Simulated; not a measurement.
# HoTl, PBE: a self-consistent calculation at fixed positions

Program: an electronic-structure code (development build), plane waves with its own PAW datasets. The cell is a known structure type with other elements put in, then strained and with its atoms displaced. It was generated, and needn't be a real material.

## Input

Lengths are in Å, energies in eV and positions fractional. Keys for the starting density, mixing and convergence are left out.

```yaml
crystal:
  lattice:
    - [0.077671, 3.012117, 3.098709]
    - [3.222171, -0.006875, 3.183254]
    - [3.164088, 3.03858, 0.051208]
  atoms:
    - { symbol: Ho, position: [0.996464, 0.968055, 0.062048], spin: 4.0 }
    - { symbol: Tl, position: [0.513824, 0.495637, 0.478841], spin: 0.0 }
kpoints:
  mp_grid: { grid: [5, 5, 5], shift: [0.5, 0.5, 0.0] }
magnetization:
  spin_polarized: true
scf:
  occupations: { method: gaussian, width: 0.1246 }
hamiltonian:
  pseudopotentials: { kind: paw }
  xc: pbe
basis:
  ecutwfc: 420
```

## Result

- Free energy: -22763.3874 eV per cell, -11381.6937 eV per atom (its zero depends on the PAW datasets)
- Energy extrapolated to zero smearing: -22763.3671 eV per cell
- Valence electrons: 34
- k-points at the start of the run: 63
- Spin: collinear
- Total spin moment of the cell: about 3.5 μB

Electrons near each atom are the smooth valence density's integral over a sphere (radii in Å: Ho 1.40, Tl 1.40). The spheres may overlap, only waves up to 11 Å⁻¹ are summed, and the values aren't ionic charges. The spin moments are the program's own, from other spheres that don't overlap.

| Atom | Electrons | Spin moment, μB |
|---|---|---|
| Ho 1 | 18.88 | 3.47 |
| Tl 2 | 11.46 | -0.01 |

Long-wave Fourier components of the smooth valence density, as its integral over the cell times exp(-iG·r), in electrons:

| h k l | d, Å | Re | Im |
|---|---|---|---|
| 0 1 0 | 3.633 | 6.58 | 2.81 |
| 1 1 1 | 3.622 | 6.69 | -3.13 |
| 0 0 1 | 3.547 | 5.78 | -6.79 |
| 1 0 0 | 3.506 | 6.84 | 1.03 |
| 0 1 1 | 3.152 | 20.8 | -1.44 |
| 1 1 0 | 3.113 | 20.6 | 2.61 |
| 1 0 1 | 3.029 | 19.5 | -4.52 |
| 1 2 1 | 2.264 | 15.4 | 0.83 |
| 1 1 2 | 2.191 | 13.2 | -4.62 |
| 0 1 -1 | 2.183 | 13.0 | 5.34 |
| 1 -1 0 | 2.177 | 14.6 | -2.34 |
| 1 0 -1 | 2.168 | 13.8 | 3.19 |
| 2 1 1 | 2.159 | 14.5 | -1.54 |
| 1 2 2 | 1.916 | 5.06 | -3.92 |

This state isn't known to be the ground state. An open f shell has many self-consistent states, and a run often ends in a higher one.
